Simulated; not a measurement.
# CePd2, PBE: a self-consistent calculation at fixed positions

Program: an electronic-structure code (development build), plane waves with its own PAW datasets. The cell is a known structure type with other elements put in, then strained and with its atoms displaced. It was generated, and needn't be a real material.

## Input

Lengths are in Å, energies in eV and positions fractional. Keys for the starting density, mixing and convergence are left out.

```yaml
crystal:
  lattice:
    - [0.009428, 4.085521, -0.020833]
    - [4.045996, 0.009428, 0.004785]
    - [2.022081, 2.071991, -4.759215]
  atoms:
    - { symbol: Ce, position: [0.949733, 0.991193, 0.00737] }
    - { symbol: Pd, position: [0.774817, 0.231859, 0.500127] }
    - { symbol: Pd, position: [0.293479, 0.709564, 0.482946] }
kpoints:
  mp_grid: { grid: [5, 5, 4], shift: [0.0, 0.5, 0.5] }
magnetization:
  spin_polarized: false
scf:
  occupations: { method: fermi_dirac }
  lower_state_search: "off"
hamiltonian:
  pseudopotentials: { kind: paw }
  xc: pbe
basis:
  ecutwfc: 420
```

## Result

- Free energy: -20522.3891 eV per cell, -6840.7964 eV per atom (its zero depends on the PAW datasets)
- Energy extrapolated to zero smearing: -20522.2382 eV per cell
- Valence electrons: 48
- k-points at the start of the run: 50
- Spin: not polarised

Electrons near each atom are the smooth valence density's integral over a sphere (radii in Å: Ce 1.40, Pd 1.40). The spheres may overlap, only waves up to 11 Å⁻¹ are summed, and the values aren't ionic charges.

| Atom | Electrons |
|---|---|
| Ce 1 | 9.27 |
| Pd 2 | 17.18 |
| Pd 3 | 17.19 |

Long-wave Fourier components of the smooth valence density, as its integral over the cell times exp(-iG·r), in electrons:

| h k l | d, Å | Re | Im |
|---|---|---|---|
| 0 0 1 | 4.751 | -22.3 | -1.98 |
| 1 0 1 | 3.767 | 6.13 | 1.61 |
| 1 0 0 | 3.739 | 4.31 | 2.25 |
| 0 1 0 | 3.726 | 4.31 | 0.01 |
| 0 1 1 | 3.719 | 9.39 | 0.85 |
| 1 1 1 | 2.881 | -18.3 | 0.92 |
| 1 -1 0 | 2.868 | -16.2 | 9.77 |
| 1 0 2 | 2.516 | 4.11 | 0.59 |
| 0 1 -1 | 2.497 | 3.43 | 0.37 |
| 0 1 2 | 2.491 | -0.19 | -1.12 |
| 1 0 -1 | 2.491 | 5.06 | 0.52 |
| 1 1 2 | 2.470 | 22.2 | 2.35 |
| 1 -1 1 | 2.465 | 21.2 | -5.82 |
| 1 1 0 | 2.458 | 22.1 | 0.52 |

This state isn't known to be the ground state.
